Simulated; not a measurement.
# Al2K2O4, PBEsol: a self-consistent calculation at fixed positions

Program: an electronic-structure code (development build), plane waves with its own PAW datasets. The cell is a slab in vacuum. It was generated, and needn't be a real material.

## Input

Lengths are in Å, energies in eV and positions fractional. Keys for the starting density, mixing and convergence are left out.

```yaml
crystal:
  lattice:
    - [5.735049, 0.0, 0.0]
    - [-2.743799, -4.961858, 0.0]
    - [0.0, 0.0, 16.099521]
  atoms:
    - { symbol: Al, position: [0.277069, 0.261791, 0.104757] }
    - { symbol: Al, position: [0.926141, 0.618291, 0.038099] }
    - { symbol: K, position: [0.630877, 0.956195, 0.181073] }
    - { symbol: K, position: [3.5e-05, 0.624348, 0.247775] }
    - { symbol: O, position: [0.119405, 0.928668, 0.079848] }
    - { symbol: O, position: [0.27568, 0.243659, 0.210303] }
    - { symbol: O, position: [0.583126, 0.437375, 0.0704] }
    - { symbol: O, position: [0.107667, 0.417102, 0.067364] }
kpoints:
  mp_grid: { grid: [4, 4, 1], shift: [0.5, 0.0, 0.0] }
magnetization:
  spin_polarized: false
scf:
  occupations: { method: fermi_dirac, width: 0.0339 }
  lower_state_search: "off"
hamiltonian:
  pseudopotentials: { kind: paw }
  xc: pbesol
basis:
  ecutwfc: 420
```

## Result

- Free energy: -6329.0439 eV per cell, -791.1305 eV per atom (its zero depends on the PAW datasets)
- Energy extrapolated to zero smearing: -6329.0439 eV per cell
- Valence electrons: 48
- k-points at the start of the run: 8
- Spin: not polarised

Electrons near each atom are the smooth valence density's integral over a sphere (radii in Å: Al 1.40, K 1.40, O 0.95). The spheres may overlap, only waves up to 11 Å⁻¹ are summed, and the values aren't ionic charges.

| Atom | Electrons |
|---|---|
| Al 1 | 5.46 |
| Al 2 | 3.27 |
| K 3 | 7.79 |
| K 4 | 7.79 |
| O 5 | 5.81 |
| O 6 | 5.61 |
| O 7 | 5.79 |
| O 8 | 5.71 |

Long-wave Fourier components of the smooth valence density, as its integral over the cell times exp(-iG·r), in electrons:

| h k l | d, Å | Re | Im |
|---|---|---|---|
| 0 0 1 | 16.099 | 26.5 | -32.8 |
| 0 0 2 | 8.050 | -5.02 | -26.7 |
| 0 0 3 | 5.367 | -7.19 | -5.99 |
| 1 0 0 | 5.019 | 5.83 | -6.21 |
| 0 1 0 | 4.962 | -4.15 | -2.29 |
| 1 -1 0 | 4.912 | 2.11 | -5.61 |
| 1 0 1 | 4.791 | -1.78 | -7.41 |
| 1 0 -1 | 4.791 | 5.81 | -0.27 |
| 0 1 1 | 4.742 | -3.60 | -2.37 |
| 0 1 -1 | 4.742 | -2.25 | -3.96 |
| 1 -1 1 | 4.698 | 0.48 | -2.96 |
| 1 -1 -1 | 4.698 | 6.64 | -2.54 |
| 1 0 2 | 4.259 | -3.43 | -0.30 |
| 1 0 -2 | 4.259 | 3.17 | -0.89 |

This state isn't known to be the ground state.
